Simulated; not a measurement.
# Lu2H4, PBE: a self-consistent calculation at fixed positions

Program: an electronic-structure code (development build), plane waves with its own PAW datasets. The cell is a slab in vacuum. It was generated, and needn't be a real material.

## Input

Lengths are in Å, energies in eV and positions fractional. Keys for the starting density, mixing and convergence are left out.

```yaml
crystal:
  lattice:
    - [3.674935, 0.0, 0.0]
    - [0.155613, 3.616904, 0.0]
    - [0.0, 0.0, 15.129705]
  atoms:
    - { symbol: Lu, position: [0.718866, 0.609139, 0.124574] }
    - { symbol: Lu, position: [0.046642, 0.132313, 0.293994] }
    - { symbol: H, position: [0.064876, 0.60249, 0.042891] }
    - { symbol: H, position: [0.563951, 0.018683, 0.2047] }
    - { symbol: H, position: [0.682174, 0.076818, 0.047849] }
    - { symbol: H, position: [0.179892, 0.567226, 0.194158] }
kpoints:
  mp_grid: { grid: [5, 5, 1], shift: [0.5, 0.5, 0.0] }
magnetization:
  spin_polarized: false
scf:
  occupations: { method: fermi_dirac }
  lower_state_search: "off"
hamiltonian:
  pseudopotentials: { kind: paw }
  xc: pbe
basis:
  ecutwfc: 420
```

## Result

- Free energy: -29527.5084 eV per cell, -4921.2514 eV per atom (its zero depends on the PAW datasets)
- Energy extrapolated to zero smearing: -29527.4741 eV per cell
- Valence electrons: 54
- k-points at the start of the run: 13
- Spin: not polarised

Electrons near each atom are the smooth valence density's integral over a sphere (radii in Å: Lu 1.40, H 0.66). The spheres may overlap, only waves up to 11 Å⁻¹ are summed, and the values aren't ionic charges.

| Atom | Electrons |
|---|---|
| Lu 1 | 23.06 |
| Lu 2 | 22.70 |
| H 3 | 0.70 |
| H 4 | 0.68 |
| H 5 | 0.64 |
| H 6 | 0.68 |

Long-wave Fourier components of the smooth valence density, as its integral over the cell times exp(-iG·r), in electrons:

| h k l | d, Å | Re | Im |
|---|---|---|---|
| 0 0 1 | 15.130 | 13.3 | -43.2 |
| 0 0 2 | 7.565 | -19.4 | -13.2 |
| 0 0 3 | 5.043 | 0.54 | -1.09 |
| 0 0 4 | 3.782 | -9.36 | -17.5 |
| 1 0 0 | 3.671 | 14.4 | 13.3 |
| 0 1 0 | 3.617 | -1.93 | -1.46 |
| 1 0 1 | 3.568 | 0.65 | 0.42 |
| 1 0 -1 | 3.568 | -14.6 | 29.0 |
| 0 1 1 | 3.518 | -18.0 | 10.4 |
| 0 1 -1 | 3.518 | -8.97 | 14.1 |
| 1 0 2 | 3.303 | 6.52 | 17.5 |
| 1 0 -2 | 3.303 | -34.3 | -7.42 |
| 0 1 2 | 3.263 | 8.08 | 31.3 |
| 0 1 -2 | 3.263 | -28.8 | -8.92 |

This state isn't known to be the ground state.
